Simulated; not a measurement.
# Re2B4, a composed functional: a self-consistent calculation at fixed positions

Program: an electronic-structure code (development build), plane waves with its own PAW datasets. The cell is strained, with displaced atoms. It was generated, and needn't be a real material.

## Input

Lengths are in Å, energies in eV and positions fractional. Keys for the starting density, mixing and convergence are left out.

```yaml
crystal:
  lattice:
    - [1.47197, 2.58759, 0.003188]
    - [-1.487583, 2.596605, -0.01037]
    - [0.034961, -0.010692, 7.672359]
  atoms:
    - { symbol: Re, position: [0.392158, 0.263024, 0.22744] }
    - { symbol: Re, position: [0.677842, 0.733041, 0.770199] }
    - { symbol: B, position: [0.252162, 0.39689, 0.558272] }
    - { symbol: B, position: [0.623918, 0.668793, 0.027849] }
    - { symbol: B, position: [0.297105, 0.355402, 0.958602] }
    - { symbol: B, position: [0.741815, 0.590362, 0.466358] }
kpoints:
  mp_grid: { grid: [4, 4, 1], shift: [0, 0, 0] }
magnetization:
  spin_polarized: false
scf:
  occupations: { method: fermi_dirac }
hamiltonian:
  pseudopotentials: { kind: paw }
  xc:
    exchange: hjs_pbesol
    correlation: pbesol
    exx: { coeff: 0.319, omega: 0.274 }
basis:
  ecutwfc: 420
```

## Result

The hybrid ran on the mesh above. Its free energy and density were then corrected to a 7×7×3 mesh, by adding the change that a PBEsol run showed between the two meshes.

- Free energy: -22178.9020 eV per cell, -3696.4837 eV per atom (its zero depends on the PAW datasets)
- Valence electrons: 42
- k-points at the start of the run: 10
- Spin: not polarised

Electrons near each atom are the smooth valence density's integral over a sphere (radii in Å: Re 1.40, B 1.15). The spheres may overlap, only waves up to 11 Å⁻¹ are summed, and the values aren't ionic charges.

| Atom | Electrons |
|---|---|
| Re 1 | 13.84 |
| Re 2 | 14.16 |
| B 3 | 3.28 |
| B 4 | 3.64 |
| B 5 | 3.65 |
| B 6 | 3.15 |

Long-wave Fourier components of the smooth valence density, as its integral over the cell times exp(-iG·r), in electrons:

| h k l | d, Å | Re | Im |
|---|---|---|---|
| 0 0 1 | 7.672 | 3.75 | 0.65 |
| 0 0 2 | 3.836 | -13.1 | -0.49 |
| 1 1 0 | 2.592 | -11.8 | 1.81 |
| 0 1 0 | 2.577 | -4.18 | 0.03 |
| 1 0 0 | 2.563 | -9.24 | 1.55 |
| 0 0 3 | 2.557 | -5.00 | 0.41 |
| 1 1 -1 | 2.458 | -8.83 | 2.33 |
| 1 1 1 | 2.454 | 6.77 | -1.82 |
| 0 1 -1 | 2.450 | 12.2 | 0.39 |
| 1 0 1 | 2.436 | -10.8 | 2.09 |
| 0 1 1 | 2.436 | -11.4 | -0.31 |
| 1 0 -1 | 2.427 | 6.55 | -2.24 |
| 1 1 -2 | 2.150 | 3.86 | -1.37 |
| 0 1 -2 | 2.148 | 1.99 | 0.04 |

This state isn't known to be the ground state.
